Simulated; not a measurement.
# ErO3Bi2Cl, PBE +U: a self-consistent calculation at fixed positions

Program: an electronic-structure code (development build), plane waves with its own PAW datasets. The cell is a crystal's, with a point defect. It was generated, and needn't be a real material.

## Input

Lengths are in Å, energies in eV and positions fractional. Keys for the starting density, mixing and convergence are left out.

```yaml
crystal:
  lattice:
    - [3.797029, -0.042433, 0.03599]
    - [-0.042433, 3.829232, 0.07657]
    - [0.083171, 0.176947, 8.824011]
  atoms:
    - { symbol: Er, position: [0.000535, 0.996528, 0.002688], spin: 3.0 }
    - { symbol: O, position: [0.991621, 0.501773, 0.846574] }
    - { symbol: O, position: [0.503049, 0.996329, 0.150837] }
    - { symbol: O, position: [0.990331, 0.503508, 0.158149] }
    - { symbol: Bi, position: [0.499005, 0.502956, 0.706973] }
    - { symbol: Bi, position: [0.504191, 0.503367, 0.281004] }
    - { symbol: Cl, position: [0.997588, 0.007873, 0.499986] }
kpoints:
  mp_grid: { grid: [5, 5, 2], shift: [0.0, 0.0, 0.5] }
magnetization:
  spin_polarized: true
scf:
  occupations: { method: fermi_dirac, width: 0.0137 }
hamiltonian:
  pseudopotentials: { kind: paw }
  xc: pbe
  hubbard:
    projectors: all-electron-ortho-atomic
    sites: [{ species: Er, l: f, u_eff: 4.19 }]
    double_counting: amf
basis:
  ecutwfc: 420
```

## Result

- Free energy: -39669.4327 eV per cell, -5667.0618 eV per atom (its zero depends on the PAW datasets)
- Energy extrapolated to zero smearing: -39669.4322 eV per cell
- Valence electrons: 77
- k-points at the start of the run: 25
- Spin: collinear
- Total spin moment of the cell: about 2.9 μB

Electrons near each atom are the smooth valence density's integral over a sphere (radii in Å: Er 1.40, O 0.95, Bi 1.40, Cl 1.28). The spheres may overlap, only waves up to 11 Å⁻¹ are summed, and the values aren't ionic charges. The spin moments are the program's own, from other spheres that don't overlap.

| Atom | Electrons | Spin moment, μB |
|---|---|---|
| Er 1 | 19.89 | 2.89 |
| O 2 | 5.66 | 0.00 |
| O 3 | 5.73 | 0.00 |
| O 4 | 5.75 | 0.01 |
| Bi 5 | 12.71 | -0.01 |
| Bi 6 | 12.81 | 0.00 |
| Cl 7 | 6.19 | -0.01 |

Eigenvalues of the Hubbard occupation matrices (spin up; spin down):

- Er 1 4f: 1.00 1.00 1.00 1.00 1.00 1.00 1.00; 0.01 0.04 0.06 1.00 1.00 1.00 1.00

Long-wave Fourier components of the smooth valence density, as its integral over the cell times exp(-iG·r), in electrons:

| h k l | d, Å | Re | Im |
|---|---|---|---|
| 0 0 1 | 8.818 | 17.7 | -5.35 |
| 0 0 2 | 4.409 | -2.13 | -6.97 |
| 0 1 0 | 3.826 | -3.29 | 0.79 |
| 1 0 0 | 3.796 | 6.66 | 0.86 |
| 0 1 1 | 3.563 | 13.4 | -3.33 |
| 1 0 1 | 3.511 | 18.8 | 3.80 |
| 1 0 -1 | 3.462 | 17.9 | -3.32 |
| 0 1 -1 | 3.459 | 12.9 | 4.53 |
| 0 1 2 | 2.949 | 33.4 | -4.06 |
| 0 0 3 | 2.939 | 7.53 | -0.64 |
| 1 0 2 | 2.905 | 29.2 | 4.45 |
| 1 0 -2 | 2.849 | 28.6 | -5.05 |
| 0 1 -2 | 2.834 | 31.8 | 3.56 |
| 1 -1 0 | 2.726 | 17.9 | -0.46 |

This state isn't known to be the ground state. An open f shell has many self-consistent states, and a run often ends in a higher one.
